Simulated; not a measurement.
# Lu2S6La2, a composed functional: a self-consistent calculation at fixed positions

Program: an electronic-structure code (development build), plane waves with its own PAW datasets. The cell is a known structure type with other elements put in, then strained and with its atoms displaced. It was generated, and needn't be a real material.

## Input

Lengths are in Å, energies in eV and positions fractional. Keys for the starting density, mixing and convergence are left out.

```yaml
crystal:
  lattice:
    - [3.870693, -0.007364, -0.008829]
    - [1.9472, -6.40418, -0.018079]
    - [0.021409, -0.020583, -9.466692]
  atoms:
    - { symbol: Lu, position: [0.966144, 0.975803, 0.014037] }
    - { symbol: Lu, position: [0.028101, 0.005271, 0.490119] }
    - { symbol: S, position: [0.321346, 0.297875, 0.946383] }
    - { symbol: S, position: [0.634743, 0.717805, 0.444674] }
    - { symbol: S, position: [0.618223, 0.689586, 0.039359] }
    - { symbol: S, position: [0.366672, 0.27901, 0.549265] }
    - { symbol: S, position: [0.053729, 0.795562, 0.720097] }
    - { symbol: S, position: [0.893853, 0.138338, 0.245603] }
    - { symbol: La, position: [0.782103, 0.469256, 0.749861] }
    - { symbol: La, position: [0.238785, 0.508654, 0.261173] }
kpoints:
  mp_grid: { grid: [5, 3, 2], shift: [0.5, 0.0, 0.0] }
magnetization:
  spin_polarized: false
scf:
  occupations: { method: fermi_dirac }
  lower_state_search: "off"
hamiltonian:
  pseudopotentials: { kind: paw }
  xc: { exchange: { pbe: 0.65, b88: 0.35 }, correlation: pbe }
basis:
  ecutwfc: 420
```

## Result

- Free energy: -47446.0194 eV per cell, -4744.6019 eV per atom (its zero depends on the PAW datasets)
- Energy extrapolated to zero smearing: -47446.0187 eV per cell
- Valence electrons: 108
- k-points at the start of the run: 16
- Spin: not polarised

Electrons near each atom are the smooth valence density's integral over a sphere (radii in Å: Lu 1.40, S 1.32, La 1.40). The spheres may overlap, only waves up to 11 Å⁻¹ are summed, and the values aren't ionic charges.

| Atom | Electrons |
|---|---|
| Lu 1 | 22.86 |
| Lu 2 | 23.01 |
| S 3 | 5.36 |
| S 4 | 5.41 |
| S 5 | 5.40 |
| S 6 | 5.43 |
| S 7 | 5.43 |
| S 8 | 5.53 |
| La 9 | 8.21 |
| La 10 | 8.12 |

Long-wave Fourier components of the smooth valence density, as its integral over the cell times exp(-iG·r), in electrons:

| h k l | d, Å | Re | Im |
|---|---|---|---|
| 0 0 1 | 9.467 | -1.52 | -3.30 |
| 0 1 0 | 6.400 | 27.4 | 2.39 |
| 0 1 1 | 5.313 | -1.73 | -1.87 |
| 0 1 -1 | 5.292 | -0.78 | 7.88 |
| 0 0 2 | 4.733 | 33.2 | -1.05 |
| 0 1 2 | 3.813 | 43.5 | 0.16 |
| 0 1 -2 | 3.798 | 41.1 | 4.92 |
| 1 1 0 | 3.709 | 33.6 | 4.06 |
| 1 0 0 | 3.701 | 36.0 | 0.80 |
| 1 1 1 | 3.460 | 2.83 | 4.20 |
| 1 0 1 | 3.451 | -3.55 | 5.73 |
| 1 1 -1 | 3.447 | -4.38 | 13.1 |
| 1 0 -1 | 3.443 | 2.98 | 8.49 |
| 0 2 0 | 3.200 | 30.0 | 3.51 |

This state isn't known to be the ground state.
